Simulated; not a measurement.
# Br4Cu4Se4Hg4, PBE: a self-consistent calculation at fixed positions

Program: an electronic-structure code (development build), plane waves with its own PAW datasets. The cell is a slab in vacuum. It was generated, and needn't be a real material.

## Input

Lengths are in Å, energies in eV and positions fractional. Keys for the starting density, mixing and convergence are left out.

```yaml
crystal:
  lattice:
    - [9.259355, 0.0, 0.0]
    - [-0.030112, 10.201544, 0.0]
    - [0.0, 0.0, 19.16563002]
  atoms:
    - { symbol: Br, position: [0.475729, 0.235856, 0.55116984] }
    - { symbol: Br, position: [0.554861, 0.76912, 0.57214809] }
    - { symbol: Cu, position: [0.233771, 0.094664, 0.54387814] }
    - { symbol: Cu, position: [0.230873, 0.392923, 0.54470354] }
    - { symbol: Cu, position: [0.800185, 0.615518, 0.54785302] }
    - { symbol: Cu, position: [0.790444, 0.88137, 0.55399789] }
    - { symbol: Br, position: [0.035202, 0.249853, 0.55829685] }
    - { symbol: Br, position: [0.000103, 0.745516, 0.53303352] }
    - { symbol: Se, position: [0.755998, 0.015574, 0.42896303] }
    - { symbol: Se, position: [0.748841, 0.472155, 0.44239429] }
    - { symbol: Se, position: [0.225646, 0.478686, 0.45242608] }
    - { symbol: Se, position: [0.272458, 0.964872, 0.42812308] }
    - { symbol: Hg, position: [0.811838, 0.215252, 0.43967801] }
    - { symbol: Hg, position: [0.203623, 0.769586, 0.44012643] }
    - { symbol: Hg, position: [0.527971, 0.998289, 0.42785191] }
    - { symbol: Hg, position: [0.531025, 0.453032, 0.43042335] }
kpoints:
  mp_grid: { grid: [2, 2, 1], shift: [0.5, 0.5, 0.0] }
magnetization:
  spin_polarized: false
scf:
  occupations: { method: fermi_dirac }
hamiltonian:
  pseudopotentials: { kind: paw }
  xc: pbe
basis:
  ecutwfc: 420
```

## Result

- Free energy: -114757.3345 eV per cell, -7172.3334 eV per atom (its zero depends on the PAW datasets)
- Energy extrapolated to zero smearing: -114757.3334 eV per cell
- Valence electrons: 248
- k-points at the start of the run: 2
- Spin: not polarised

Electrons near each atom are the smooth valence density's integral over a sphere (radii in Å: Br 1.40, Cu 1.40, Se 1.40, Hg 1.40). The spheres may overlap, only waves up to 11 Å⁻¹ are summed, and the values aren't ionic charges.

| Atom | Electrons |
|---|---|
| Br 1 | 6.03 |
| Br 2 | 6.02 |
| Cu 3 | 18.18 |
| Cu 4 | 18.90 |
| Cu 5 | 18.29 |
| Cu 6 | 18.23 |
| Br 7 | 6.12 |
| Br 8 | 6.20 |
| Se 9 | 15.96 |
| Se 10 | 15.67 |
| Se 11 | 15.28 |
| Se 12 | 15.62 |
| Hg 13 | 18.83 |
| Hg 14 | 18.86 |
| Hg 15 | 18.94 |
| Hg 16 | 18.92 |

Long-wave Fourier components of the smooth valence density, as the integral over the cell of the density times exp(-iG·r), in electrons:

| h k l | d, Å | Re | Im |
|---|---|---|---|
| 0 0 1 | 19.166 | -228 | -24.2 |
| 0 1 0 | 10.201 | 8.87 | -5.01 |
| 0 0 2 | 9.583 | 175 | 40.7 |
| 1 0 0 | 9.259 | -9.32 | 5.07 |
| 0 1 1 | 9.005 | -10.9 | -0.27 |
| 0 1 -1 | 9.005 | -2.06 | 9.91 |
| 1 0 1 | 8.337 | 9.12 | 10.7 |
| 1 0 -1 | 8.337 | 4.20 | -17.9 |
| 0 1 2 | 6.985 | 8.05 | 3.83 |
| 0 1 -2 | 6.985 | -7.51 | -12.4 |
| 1 -1 0 | 6.866 | 4.00 | -6.37 |
| 1 1 0 | 6.846 | -13.4 | 8.40 |
| 1 0 2 | 6.659 | -4.15 | -25.6 |
| 1 0 -2 | 6.659 | 4.63 | 25.0 |

This state isn't known to be the ground state.
